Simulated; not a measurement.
# Li4S2O8, PBE: a self-consistent calculation at fixed positions

Program: an electronic-structure code (development build), plane waves with its own PAW datasets. The cell is a slab in vacuum. It was generated, and needn't be a real material.

## Input

Lengths are in Å, energies in eV and positions fractional. Keys for the starting density, mixing and convergence are left out.

```yaml
crystal:
  lattice:
    - [4.601564, 0.0, 0.0]
    - [-0.065225, -5.952464, 0.0]
    - [0.0, 0.0, 20.32142099]
  atoms:
    - { symbol: Li, position: [0.455734, 0.00353, 0.41827784] }
    - { symbol: Li, position: [0.453739, 0.501388, 0.41918032] }
    - { symbol: Li, position: [0.033756, 0.747841, 0.4835035] }
    - { symbol: Li, position: [0.482944, 0.248219, 0.56739303] }
    - { symbol: S, position: [0.555838, 0.755135, 0.55490755] }
    - { symbol: S, position: [0.958251, 0.252299, 0.49475251] }
    - { symbol: O, position: [0.100737, 0.443855, 0.47256399] }
    - { symbol: O, position: [0.407816, 0.943851, 0.57955242] }
    - { symbol: O, position: [0.41099, 0.549723, 0.57887576] }
    - { symbol: O, position: [0.094826, 0.058544, 0.47300773] }
    - { symbol: O, position: [0.563136, 0.752377, 0.48569061] }
    - { symbol: O, position: [0.946741, 0.251893, 0.56530146] }
    - { symbol: O, position: [0.671482, 0.249857, 0.47018502] }
    - { symbol: O, position: [0.829075, 0.750353, 0.58172216] }
kpoints:
  mp_grid: { grid: [4, 3, 1], shift: [0.5, 0.5, 0.0] }
magnetization:
  spin_polarized: false
scf:
  occupations: { method: fermi_dirac }
  lower_state_search: "off"
hamiltonian:
  pseudopotentials: { kind: paw }
  xc: pbe
efield:
  axis: 3
  dipole_correction: true
basis:
  ecutwfc: 420
```

## Result

- Free energy: -7161.1598 eV per cell, -511.5114 eV per atom (its zero depends on the PAW datasets)
- Energy extrapolated to zero smearing: -7161.0957 eV per cell
- Valence electrons: 72
- k-points at the start of the run: 6
- Spin: not polarised

Electrons near each atom are the smooth valence density's integral over a sphere (radii in Å: Li 1.40, S 1.32, O 0.95). The spheres may overlap, only waves up to 11 Å⁻¹ are summed, and the values aren't ionic charges.

| Atom | Electrons |
|---|---|
| Li 1 | 2.87 |
| Li 2 | 2.91 |
| Li 3 | 3.55 |
| Li 4 | 3.61 |
| S 5 | 11.63 |
| S 6 | 11.84 |
| O 7 | 6.15 |
| O 8 | 6.04 |
| O 9 | 5.95 |
| O 10 | 6.14 |
| O 11 | 6.11 |
| O 12 | 5.99 |
| O 13 | 6.11 |
| O 14 | 6.06 |

Long-wave Fourier components of the smooth valence density, as its integral over the cell times exp(-iG·r), in electrons:

| h k l | d, Å | Re | Im |
|---|---|---|---|
| 0 0 1 | 20.321 | -66.8 | 7.38 |
| 0 0 2 | 10.161 | 52.9 | -12.3 |
| 0 0 3 | 6.774 | -34.1 | 12.8 |
| 0 1 0 | 5.952 | -0.01 | -0.35 |
| 0 1 1 | 5.712 | -3.94 | 1.01 |
| 0 1 -1 | 5.712 | 3.97 | 0.97 |
| 0 1 2 | 5.136 | 6.79 | -2.63 |
| 0 1 -2 | 5.136 | -6.87 | -2.56 |
| 0 0 4 | 5.080 | 15.1 | -8.38 |
| 1 0 0 | 4.601 | -4.13 | 1.65 |
| 1 0 1 | 4.488 | 1.82 | -3.67 |
| 1 0 -1 | 4.488 | 4.11 | 0.34 |
| 0 1 3 | 4.471 | -7.86 | 4.43 |
| 0 1 -3 | 4.471 | 7.97 | 4.34 |

This state isn't known to be the ground state.
